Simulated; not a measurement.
# HgCl2, PBE: a self-consistent calculation at fixed positions

Program: an electronic-structure code (development build), plane waves with its own PAW datasets. The cell is a known structure type with other elements put in, at an estimated volume. It was generated, and needn't be a real material.

## Input

Lengths are in Å, energies in eV and positions fractional. Keys for the starting density, mixing and convergence are left out.

```yaml
crystal:
  lattice:
    - [3.908596, 0.0, 0.0]
    - [-1.954298, 3.384949, 0.0]
    - [0.0, 0.0, 6.445323]
  atoms:
    - { symbol: Hg, position: [0.0, 0.0, 0.0] }
    - { symbol: Cl, position: [0.6667, 0.3333, 0.2381] }
    - { symbol: Cl, position: [0.3333, 0.6667, 0.7619] }
kpoints:
  mp_grid: { grid: [5, 5, 3], shift: [0.0, 0.0, 0.0] }
magnetization:
  spin_polarized: false
scf:
  occupations: { method: fermi_dirac }
  lower_state_search: "off"
hamiltonian:
  pseudopotentials: { kind: paw }
  xc: pbe
basis:
  ecutwfc: 420
```

## Result

- Free energy: -15974.1381 eV per cell, -5324.7127 eV per atom (its zero depends on the PAW datasets)
- Energy extrapolated to zero smearing: -15974.1381 eV per cell
- Valence electrons: 34
- k-points at the start of the run: 24
- Spin: not polarised

Electrons near each atom are the smooth valence density's integral over a sphere (radii in Å: Hg 1.40, Cl 1.28). The spheres may overlap, only waves up to 11 Å⁻¹ are summed, and the values aren't ionic charges.

| Atom | Electrons |
|---|---|
| Hg 1 | 18.37 |
| Cl 2 | 6.13 |
| Cl 3 | 6.13 |

Long-wave Fourier components of the smooth valence density, as the integral over the cell of the density times exp(-iG·r), in electrons:

| h k l | d, Å | Re | Im |
|---|---|---|---|
| 0 0 1 | 6.445 | 18.6 | 0.00 |
| 1 0 0 | 3.385 | 9.56 | 0.00 |
| 0 1 0 | 3.385 | 9.56 | 0.00 |
| 1 -1 0 | 3.385 | 9.55 | 0.00 |
| 0 0 2 | 3.223 | 5.66 | 0.00 |
| 0 1 1 | 2.997 | 6.17 | 0.00 |
| 0 1 -1 | 2.997 | 18.2 | 0.00 |
| 1 0 1 | 2.997 | 18.2 | 0.00 |
| 1 0 -1 | 2.997 | 6.17 | 0.00 |
| 1 -1 1 | 2.997 | 6.17 | 0.00 |
| 1 -1 -1 | 2.997 | 18.2 | 0.00 |
| 0 1 2 | 2.334 | 11.2 | 0.00 |
| 0 1 -2 | 2.334 | 12.5 | 0.00 |
| 1 0 2 | 2.334 | 12.5 | 0.00 |

This state isn't known to be the ground state.
